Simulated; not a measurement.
# MgHLiCl, PBE: a self-consistent calculation at fixed positions

Program: an electronic-structure code (development build), plane waves with its own PAW datasets. The cell is a known structure type with other elements put in, then strained and with its atoms displaced. It was generated, and needn't be a real material.

## Input

Lengths are in Å, energies in eV and positions fractional. Keys for the starting density, mixing and convergence are left out.

```yaml
crystal:
  lattice:
    - [-0.011693, 2.979497, 3.147201]
    - [2.944236, -0.066656, 3.202165]
    - [2.973629, 3.063853, -0.096049]
  atoms:
    - { symbol: Mg, position: [0.540592, 0.487428, 0.488856] }
    - { symbol: H, position: [0.20884, 0.219937, 0.272425] }
    - { symbol: Li, position: [0.787018, 0.749349, 0.679755] }
    - { symbol: Cl, position: [0.012606, 0.96093, 0.983973] }
kpoints:
  mp_grid: { grid: [5, 5, 5], shift: [0.0, 0.5, 0.5] }
magnetization:
  spin_polarized: false
scf:
  occupations: { method: fermi_dirac }
  lower_state_search: "off"
hamiltonian:
  pseudopotentials: { kind: paw }
  xc: pbe
basis:
  ecutwfc: 420
```

## Result

- Free energy: -3223.6718 eV per cell, -805.9180 eV per atom (its zero depends on the PAW datasets)
- Energy extrapolated to zero smearing: -3223.6569 eV per cell
- Valence electrons: 21
- k-points at the start of the run: 63
- Spin: not polarised

Electrons near each atom are the smooth valence density's integral over a sphere (radii in Å: Mg 1.40, H 0.66, Li 1.40, Cl 1.28). The spheres may overlap, only waves up to 11 Å⁻¹ are summed, and the values aren't ionic charges.

| Atom | Electrons |
|---|---|
| Mg 1 | 8.82 |
| H 2 | 0.57 |
| Li 3 | 2.70 |
| Cl 4 | 6.20 |

Long-wave Fourier components of the smooth valence density, as its integral over the cell times exp(-iG·r), in electrons:

| h k l | d, Å | Re | Im |
|---|---|---|---|
| 0 0 1 | 3.628 | -4.25 | 0.81 |
| 0 1 0 | 3.582 | -3.20 | 1.55 |
| 1 0 0 | 3.504 | -2.37 | 2.61 |
| 1 1 1 | 3.487 | -3.26 | 0.84 |
| 1 1 0 | 3.220 | 8.39 | -0.51 |
| 1 0 1 | 3.052 | 8.04 | -1.71 |
| 0 1 1 | 2.965 | 7.83 | 1.42 |
| 0 1 -1 | 2.270 | 10.2 | -0.15 |
| 1 0 -1 | 2.195 | 9.24 | -3.04 |
| 1 2 1 | 2.167 | 9.53 | 1.27 |
| 2 1 1 | 2.164 | 9.32 | -1.56 |
| 1 1 2 | 2.132 | 9.25 | 1.40 |
| 1 -1 0 | 2.121 | 9.15 | -2.80 |
| 1 1 -1 | 1.951 | -3.12 | 2.27 |

This state isn't known to be the ground state.
